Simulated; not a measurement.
# Tb2Cl2Sb4, PBE: a self-consistent calculation at fixed positions

Program: an electronic-structure code (development build), plane waves with its own PAW datasets. The cell is a known structure type with other elements put in, then strained and with its atoms displaced. It was generated, and needn't be a real material.

## Input

Lengths are in Å, energies in eV and positions fractional. Keys for the starting density, mixing and convergence are left out.

```yaml
crystal:
  lattice:
    - [4.525619, -0.000491, -0.055607]
    - [-0.000491, 4.382084, 0.005982]
    - [-0.129182, 0.013897, 10.275627]
  atoms:
    - { symbol: Tb, position: [0.275661, 0.231972, 0.746016] }
    - { symbol: Tb, position: [0.783097, 0.756139, 0.266281] }
    - { symbol: Cl, position: [0.777661, 0.22179, 0.994438] }
    - { symbol: Cl, position: [0.286152, 0.764756, 0.988358] }
    - { symbol: Sb, position: [0.761187, 0.25349, 0.497926] }
    - { symbol: Sb, position: [0.289812, 0.759765, 0.482645] }
    - { symbol: Sb, position: [0.197625, 0.266542, 0.157548] }
    - { symbol: Sb, position: [0.742586, 0.748222, 0.83499] }
kpoints:
  mp_grid: { grid: [4, 4, 2], shift: [0.0, 0.5, 0.0] }
magnetization:
  spin_polarized: false
scf:
  occupations: { method: fermi_dirac }
  lower_state_search: "off"
hamiltonian:
  pseudopotentials: { kind: paw }
  xc: pbe
basis:
  ecutwfc: 420
```

## Result

- Free energy: -47976.7874 eV per cell, -5997.0984 eV per atom (its zero depends on the PAW datasets)
- Energy extrapolated to zero smearing: -47975.9430 eV per cell
- Valence electrons: 112
- k-points at the start of the run: 16
- Spin: not polarised

Electrons near each atom are the smooth valence density's integral over a sphere (radii in Å: Tb 1.40, Cl 1.28, Sb 1.40). The spheres may overlap, only waves up to 11 Å⁻¹ are summed, and the values aren't ionic charges.

| Atom | Electrons |
|---|---|
| Tb 1 | 16.82 |
| Tb 2 | 16.88 |
| Cl 3 | 6.30 |
| Cl 4 | 6.28 |
| Sb 5 | 13.07 |
| Sb 6 | 13.08 |
| Sb 7 | 13.11 |
| Sb 8 | 13.11 |

Long-wave Fourier components of the smooth valence density, as its integral over the cell times exp(-iG·r), in electrons:

| h k l | d, Å | Re | Im |
|---|---|---|---|
| 0 0 1 | 10.273 | -2.50 | -0.59 |
| 0 0 2 | 5.137 | -6.65 | 6.01 |
| 1 0 0 | 4.525 | 1.58 | 0.86 |
| 0 1 0 | 4.382 | 2.72 | 0.22 |
| 1 0 -1 | 4.179 | -5.60 | 6.95 |
| 1 0 1 | 4.103 | 11.8 | -10.0 |
| 0 1 1 | 4.035 | 10.3 | 0.54 |
| 0 1 -1 | 4.027 | -10.2 | -3.26 |
| 1 0 -2 | 3.438 | 14.7 | 3.12 |
| 0 0 3 | 3.424 | -25.6 | -4.17 |
| 1 0 2 | 3.354 | -21.4 | -3.29 |
| 0 1 2 | 3.338 | -22.6 | 0.21 |
| 0 1 -2 | 3.329 | 22.5 | -1.91 |
| 1 -1 0 | 3.148 | 15.3 | 2.83 |

This state isn't known to be the ground state.
